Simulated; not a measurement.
# Ti4Zr6Sn6, PBE: a self-consistent calculation at fixed positions

Program: an electronic-structure code (development build), plane waves with its own PAW datasets. The cell is a slab in vacuum. It was generated, and needn't be a real material.

## Input

Lengths are in Å, energies in eV and positions fractional. Keys for the starting density, mixing and convergence are left out.

```yaml
crystal:
  lattice:
    - [8.700348, 0.0, 0.0]
    - [-4.178424, 7.412554, 0.0]
    - [0.0, 0.0, 17.15433]
  atoms:
    - { symbol: Ti, position: [0.349701, 0.695592, 0.300284], spin: 1.0 }
    - { symbol: Ti, position: [0.620013, 0.314655, 0.112183], spin: -1.0 }
    - { symbol: Ti, position: [0.664773, 0.315111, 0.302282], spin: 1.0 }
    - { symbol: Ti, position: [0.276291, 0.706183, 0.150857], spin: 1.0 }
    - { symbol: Zr, position: [0.224288, 0.967848, 0.047402] }
    - { symbol: Zr, position: [0.282353, 0.276031, 0.225949] }
    - { symbol: Zr, position: [0.985198, 0.235288, 0.044389] }
    - { symbol: Zr, position: [0.702163, 0.975388, 0.210809] }
    - { symbol: Zr, position: [0.749591, 0.783691, 0.047635] }
    - { symbol: Zr, position: [0.006067, 0.779156, 0.214161] }
    - { symbol: Sn, position: [0.576652, 0.968947, 0.045456] }
    - { symbol: Sn, position: [0.626138, 0.600846, 0.224787] }
    - { symbol: Sn, position: [0.024443, 0.578731, 0.055926] }
    - { symbol: Sn, position: [0.389999, 0.016948, 0.204845] }
    - { symbol: Sn, position: [0.410459, 0.378991, 0.064364] }
    - { symbol: Sn, position: [0.953319, 0.387433, 0.241766] }
kpoints:
  mp_grid: { grid: [3, 3, 1], shift: [0.0, 0.0, 0.0] }
magnetization:
  spin_polarized: true
scf:
  occupations: { method: fermi_dirac, width: 0.02 }
hamiltonian:
  pseudopotentials: { kind: paw }
  xc: pbe
basis:
  ecutwfc: 420
```

## Result

- Free energy: -71236.2199 eV per cell, -4452.2637 eV per atom (its zero depends on the PAW datasets)
- Energy extrapolated to zero smearing: -71236.2076 eV per cell
- Valence electrons: 204
- k-points at the start of the run: 5
- Spin: collinear

Electrons near each atom are the smooth valence density's integral over a sphere (radii in Å: Ti 1.40, Zr 1.40, Sn 1.40). The spheres may overlap, only waves up to 11 Å⁻¹ are summed, and the values aren't ionic charges. The spin moments are the program's own, from other spheres that don't overlap.

| Atom | Electrons | Spin moment, μB |
|---|---|---|
| Ti 1 | 10.59 | 1.39 |
| Ti 2 | 10.88 | 0.10 |
| Ti 3 | 10.69 | 1.06 |
| Ti 4 | 11.02 | 0.06 |
| Zr 5 | 9.89 | -0.10 |
| Zr 6 | 9.87 | 0.37 |
| Zr 7 | 9.78 | 0.06 |
| Zr 8 | 9.88 | 0.22 |
| Zr 9 | 9.85 | -0.10 |
| Zr 10 | 9.89 | 0.28 |
| Sn 11 | 12.43 | 0.00 |
| Sn 12 | 12.39 | -0.03 |
| Sn 13 | 12.46 | 0.00 |
| Sn 14 | 12.63 | -0.01 |
| Sn 15 | 12.52 | 0.00 |
| Sn 16 | 12.32 | -0.01 |

Long-wave Fourier components of the smooth valence density, as its integral over the cell times exp(-iG·r), in electrons:

| h k l | d, Å | Re | Im |
|---|---|---|---|
| 0 0 1 | 17.154 | 94.6 | -138 |
| 0 0 2 | 8.577 | -28.7 | -76.6 |
| 1 0 0 | 7.579 | -20.3 | -0.49 |
| 1 -1 0 | 7.427 | -23.1 | -8.37 |
| 0 1 0 | 7.413 | -6.28 | 1.91 |
| 1 0 1 | 6.933 | -3.77 | 16.2 |
| 1 0 -1 | 6.933 | -2.24 | -20.3 |
| 1 -1 1 | 6.816 | -12.5 | 14.5 |
| 1 -1 -1 | 6.816 | 4.05 | -22.4 |
| 0 1 1 | 6.804 | 8.85 | 11.7 |
| 0 1 -1 | 6.804 | 5.48 | -8.17 |
| 0 0 3 | 5.718 | 4.60 | 0.66 |
| 1 0 2 | 5.679 | 5.75 | 5.67 |
| 1 0 -2 | 5.679 | 16.0 | -5.84 |

This state isn't known to be the ground state.
